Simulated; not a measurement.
# EuSe2Rb, PBE: a self-consistent calculation at fixed positions

Program: an electronic-structure code (development build), plane waves with its own PAW datasets. The cell is a known structure type with other elements put in, then strained and with its atoms displaced. It was generated, and needn't be a real material.

## Input

Lengths are in Å, energies in eV and positions fractional. Keys for the starting density, mixing and convergence are left out.

```yaml
crystal:
  lattice:
    - [2.038289, 3.647638, 0.004312]
    - [-2.078186, 3.670673, -0.062335]
    - [-1.941642, 1.169283, 7.931909]
  atoms:
    - { symbol: Eu, position: [0.504594, 0.95918, 0.485318] }
    - { symbol: Se, position: [0.215948, 0.534182, 0.674455] }
    - { symbol: Se, position: [0.767571, 0.454452, 0.295866] }
    - { symbol: Rb, position: [0.957037, 0.052791, 0.998513] }
kpoints:
  mp_grid: { grid: [5, 5, 3], shift: [0.5, 0.5, 0.0] }
magnetization:
  spin_polarized: true
scf:
  occupations: { method: fermi_dirac }
hamiltonian:
  pseudopotentials: { kind: paw }
  xc: pbe
basis:
  ecutwfc: 420
```

## Result

- Free energy: -22977.7460 eV per cell, -5744.4365 eV per atom (its zero depends on the PAW datasets)
- Energy extrapolated to zero smearing: -22977.6836 eV per cell
- Valence electrons: 58
- k-points at the start of the run: 38
- Spin: collinear
- Total spin moment of the cell: about 6.0 μB

Electrons near each atom are the smooth valence density's integral over a sphere (radii in Å: Eu 1.40, Se 1.40, Rb 1.40). The spheres may overlap, only waves up to 11 Å⁻¹ are summed, and the values aren't ionic charges. The spin moments are the program's own, from other spheres that don't overlap.

| Atom | Electrons | Spin moment, μB |
|---|---|---|
| Eu 1 | 14.82 | 6.29 |
| Se 2 | 15.12 | -0.17 |
| Se 3 | 15.16 | -0.14 |
| Rb 4 | 7.47 | -0.01 |

Long-wave Fourier components of the smooth valence density, as its integral over the cell times exp(-iG·r), in electrons:

| h k l | d, Å | Re | Im |
|---|---|---|---|
| 0 0 1 | 7.971 | -18.7 | -2.38 |
| 0 0 2 | 3.986 | -1.05 | -1.16 |
| 1 1 0 | 3.625 | -3.56 | -2.66 |
| 0 1 1 | 3.545 | -2.37 | -4.94 |
| 1 0 0 | 3.542 | -2.18 | 1.88 |
| 0 1 0 | 3.484 | -8.01 | 0.32 |
| 1 1 1 | 3.483 | -7.31 | -0.96 |
| 1 0 -1 | 3.403 | -7.78 | 0.91 |
| 1 1 -1 | 3.142 | 34.5 | 0.92 |
| 1 0 1 | 3.092 | 33.0 | 4.59 |
| 0 1 2 | 3.039 | 31.6 | 7.09 |
| 0 1 -1 | 2.928 | 7.18 | -3.66 |
| 1 1 2 | 2.885 | 8.23 | -0.30 |
| 1 0 -2 | 2.834 | 6.57 | 1.30 |

This state isn't known to be the ground state.
